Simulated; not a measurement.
# CaMg2As2, r2SCAN: a self-consistent calculation at fixed positions

Program: an electronic-structure code (development build), plane waves with its own PAW datasets. The cell is strained, with displaced atoms. It was generated, and needn't be a real material.

## Input

Lengths are in Å, energies in eV and positions fractional. Keys for the starting density, mixing and convergence are left out.

```yaml
crystal:
  lattice:
    - [2.186445, 3.640925, 0.094107]
    - [-2.259483, 3.683093, 0.017975]
    - [0.125075, 0.106311, 7.176915]
  atoms:
    - { symbol: Ca, position: [0.97814, 0.035613, 0.013121] }
    - { symbol: Mg, position: [0.346228, 0.35046, 0.6504] }
    - { symbol: Mg, position: [0.734177, 0.651376, 0.364357] }
    - { symbol: As, position: [0.321255, 0.324843, 0.230466] }
    - { symbol: As, position: [0.716638, 0.655863, 0.738199] }
kpoints:
  mp_grid: { grid: [5, 5, 3], shift: [0.0, 0.0, 0.5] }
magnetization:
  spin_polarized: false
scf:
  occupations: { method: gaussian, width: 0.1359 }
  lower_state_search: "off"
hamiltonian:
  pseudopotentials: { kind: paw }
  xc: r2scan
basis:
  ecutwfc: 500
```

## Result

- Free energy: -15408.6937 eV per cell, -3081.7387 eV per atom (its zero depends on the PAW datasets)
- Energy extrapolated to zero smearing: -15408.6937 eV per cell
- Valence electrons: 60
- k-points at the start of the run: 38
- Spin: not polarised

Electrons near each atom are the smooth valence density's integral over a sphere (radii in Å: Ca 1.40, Mg 1.40, As 1.40). The spheres may overlap, only waves up to 11 Å⁻¹ are summed, and the values aren't ionic charges.

| Atom | Electrons |
|---|---|
| Ca 1 | 8.42 |
| Mg 2 | 9.02 |
| Mg 3 | 9.01 |
| As 4 | 14.29 |
| As 5 | 14.30 |

Long-wave Fourier components of the smooth valence density, as the integral over the cell of the density times exp(-iG·r), in electrons:

| h k l | d, Å | Re | Im |
|---|---|---|---|
| 0 0 1 | 7.171 | -2.04 | -0.13 |
| 0 1 0 | 3.833 | -14.5 | -2.16 |
| 1 0 0 | 3.765 | -6.05 | 3.12 |
| 1 1 0 | 3.660 | -16.8 | 2.48 |
| 0 0 2 | 3.586 | -19.3 | -5.20 |
| 0 1 -1 | 3.400 | 20.8 | -1.75 |
| 1 0 1 | 3.397 | -1.41 | -3.39 |
| 0 1 1 | 3.361 | 1.73 | -5.67 |
| 1 1 1 | 3.301 | 17.7 | 0.98 |
| 1 0 -1 | 3.273 | 18.1 | -1.48 |
| 1 1 -1 | 3.220 | 3.90 | -0.50 |
| 1 0 2 | 2.657 | -0.42 | 4.09 |
| 0 1 -2 | 2.637 | 27.2 | -0.57 |
| 1 1 2 | 2.602 | 28.8 | -3.76 |

This state isn't known to be the ground state.
